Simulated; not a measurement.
# O2Sb4Ba4Mn4, r2SCAN: a self-consistent calculation at fixed positions

Program: an electronic-structure code (development build), plane waves with its own PAW datasets. The cell is strained, with displaced atoms. It was generated, and needn't be a real material.

## Input

Lengths are in Å, energies in eV and positions fractional. Keys for the starting density, mixing and convergence are left out.

```yaml
crystal:
  lattice:
    - [4.559559, -0.065444, 0.033667]
    - [-2.336455, 4.134849, -0.034899]
    - [0.143245, -0.088758, 19.375705]
  atoms:
    - { symbol: O, position: [0.345153, 0.654815, 0.752536] }
    - { symbol: O, position: [0.65284, 0.324909, 0.250448] }
    - { symbol: Sb, position: [0.341961, 0.633608, 0.392012] }
    - { symbol: Sb, position: [0.674642, 0.326894, 0.88358] }
    - { symbol: Sb, position: [0.374784, 0.714595, 0.120708] }
    - { symbol: Sb, position: [0.668269, 0.354802, 0.61306] }
    - { symbol: Ba, position: [0.018065, 0.003705, 0.255494] }
    - { symbol: Ba, position: [0.950764, 0.975009, 0.755981] }
    - { symbol: Ba, position: [0.992565, 0.011977, 0.00036] }
    - { symbol: Ba, position: [0.049576, 0.034695, 0.495551] }
    - { symbol: Mn, position: [0.370968, 0.691593, 0.652807] }
    - { symbol: Mn, position: [0.727119, 0.366158, 0.158636] }
    - { symbol: Mn, position: [0.301579, 0.685735, 0.84601] }
    - { symbol: Mn, position: [0.695991, 0.356678, 0.357691] }
kpoints:
  mp_grid: { grid: [5, 5, 1], shift: [0.0, 0.5, 0.5] }
magnetization:
  spin_polarized: false
scf:
  occupations: { method: fermi_dirac, width: 0.0238 }
  lower_state_search: "off"
hamiltonian:
  pseudopotentials: { kind: paw }
  xc: r2scan
basis:
  ecutwfc: 500
```

## Result

- Free energy: -66608.3305 eV per cell, -4757.7379 eV per atom (its zero depends on the PAW datasets)
- Energy extrapolated to zero smearing: -66608.3115 eV per cell
- Valence electrons: 172
- k-points at the start of the run: 13
- Spin: not polarised

Electrons near each atom are the smooth valence density's integral over a sphere (radii in Å: O 0.95, Sb 1.40, Ba 1.40, Mn 1.40). The spheres may overlap, only waves up to 11 Å⁻¹ are summed, and the values aren't ionic charges.

| Atom | Electrons |
|---|---|
| O 1 | 5.73 |
| O 2 | 5.71 |
| Sb 3 | 13.27 |
| Sb 4 | 13.22 |
| Sb 5 | 13.19 |
| Sb 6 | 13.17 |
| Ba 7 | 7.43 |
| Ba 8 | 7.47 |
| Ba 9 | 7.35 |
| Ba 10 | 7.40 |
| Mn 11 | 14.41 |
| Mn 12 | 14.71 |
| Mn 13 | 14.71 |
| Mn 14 | 14.33 |

Long-wave Fourier components of the smooth valence density, as its integral over the cell times exp(-iG·r), in electrons:

| h k l | d, Å | Re | Im |
|---|---|---|---|
| 0 0 1 | 19.374 | -2.20 | 0.12 |
| 0 0 2 | 9.687 | -23.4 | 2.58 |
| 0 0 3 | 6.458 | -4.98 | -2.01 |
| 0 0 4 | 4.843 | -50.1 | 5.06 |
| 0 1 0 | 4.101 | -30.6 | 3.22 |
| 1 -1 0 | 4.032 | -31.0 | 0.97 |
| 0 1 -1 | 4.019 | 23.8 | -0.35 |
| 0 1 1 | 4.005 | -12.9 | 5.36 |
| 1 -1 1 | 3.961 | -22.0 | -0.57 |
| 1 0 0 | 3.937 | -27.3 | 5.03 |
| 1 -1 -1 | 3.934 | 10.3 | 1.37 |
| 0 0 5 | 3.875 | 9.20 | -1.85 |
| 1 0 1 | 3.865 | 21.4 | -2.21 |
| 1 0 -1 | 3.852 | -14.0 | 4.59 |

This state isn't known to be the ground state.
